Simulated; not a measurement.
# O4Na2Cu2, PBE +U: a self-consistent calculation at fixed positions

Program: an electronic-structure code (development build), plane waves with its own PAW datasets. The cell matches entry 1527508 of the Crystallography Open Database, at 0.969 times its volume per atom.

## Input

Lengths are in Å, energies in eV and positions fractional. Keys for the starting density, mixing and convergence are left out.

```yaml
crystal:
  lattice:
    - [2.71913482, 0.0, 0.0]
    - [-8.1581169, 10.3820288, 0.0]
    - [-1.36103186, -0.03321738, 3.14348015]
  atoms:
    - { symbol: O, position: [0.805, 0.115, 0.92] }
    - { symbol: O, position: [0.805, 0.615, 0.92] }
    - { symbol: O, position: [0.195, 0.385, 0.08] }
    - { symbol: O, position: [0.195, 0.885, 0.08] }
    - { symbol: Na, position: [0.5, 0.25, 0.5] }
    - { symbol: Na, position: [0.5, 0.75, 0.5] }
    - { symbol: Cu, position: [0.0, 0.0, 0.0] }
    - { symbol: Cu, position: [0.0, 0.5, 0.0] }
kpoints:
  mp_grid: { grid: [9, 2, 6], shift: [0.0, 0.0, 0.0] }
magnetization:
  spin_polarized: false
scf:
  occupations: { method: gaussian, width: 0.0151 }
hamiltonian:
  pseudopotentials: { kind: paw }
  xc: pbe
  hubbard:
    projectors: all-electron-ortho-atomic
    sites: [{ species: Cu, l: d, u: 4.21, j: 0.87 }]
basis:
  ecutwfc: 420
```

## Result

- Free energy: -18488.7516 eV per cell, -2311.0939 eV per atom (its zero depends on the PAW datasets)
- Energy extrapolated to zero smearing: -18488.7516 eV per cell
- Valence electrons: 80
- k-points at the start of the run: 56
- Spin: not polarised

Electrons near each atom are the smooth valence density's integral over a sphere (radii in Å: O 0.95, Na 1.40, Cu 1.40). The spheres may overlap, only waves up to 11 Å⁻¹ are summed, and the values aren't ionic charges.

| Atom | Electrons |
|---|---|
| O 1 | 5.65 |
| O 2 | 5.65 |
| O 3 | 5.65 |
| O 4 | 5.65 |
| Na 5 | 8.52 |
| Na 6 | 8.52 |
| Cu 7 | 19.91 |
| Cu 8 | 19.91 |

Eigenvalues of the Hubbard occupation matrices (for one spin):

- Cu 7 3d: 0.66 0.97 1.00 1.00 1.00
- Cu 8 3d: 0.66 0.97 1.00 1.00 1.00

Long-wave Fourier components of the smooth valence density, as its integral over the cell times exp(-iG·r), in electrons:

| h k l | d, Å | Re | Im |
|---|---|---|---|
| 0 2 0 | 5.191 | 21.0 | 0.00 |
| 0 0 1 | 3.143 | 31.8 | 0.00 |
| 0 2 -1 | 2.701 | 34.0 | 0.00 |
| 0 2 1 | 2.676 | 49.4 | 0.00 |
| 0 4 0 | 2.595 | 23.7 | 0.00 |
| 1 -2 -1 | 2.429 | 5.29 | 0.00 |
| 1 -4 0 | 2.429 | 5.29 | 0.00 |
| 1 -4 -1 | 2.425 | 24.5 | 0.00 |
| 1 -2 0 | 2.424 | 24.5 | 0.00 |
| 1 0 -1 | 2.028 | 43.2 | 0.00 |
| 1 -6 0 | 2.028 | 43.2 | 0.00 |
| 1 -6 -1 | 2.021 | 16.4 | 0.00 |
| 1 0 0 | 2.020 | 16.4 | 0.00 |
| 0 4 -1 | 2.012 | 0.47 | 0.00 |

This state isn't known to be the ground state.
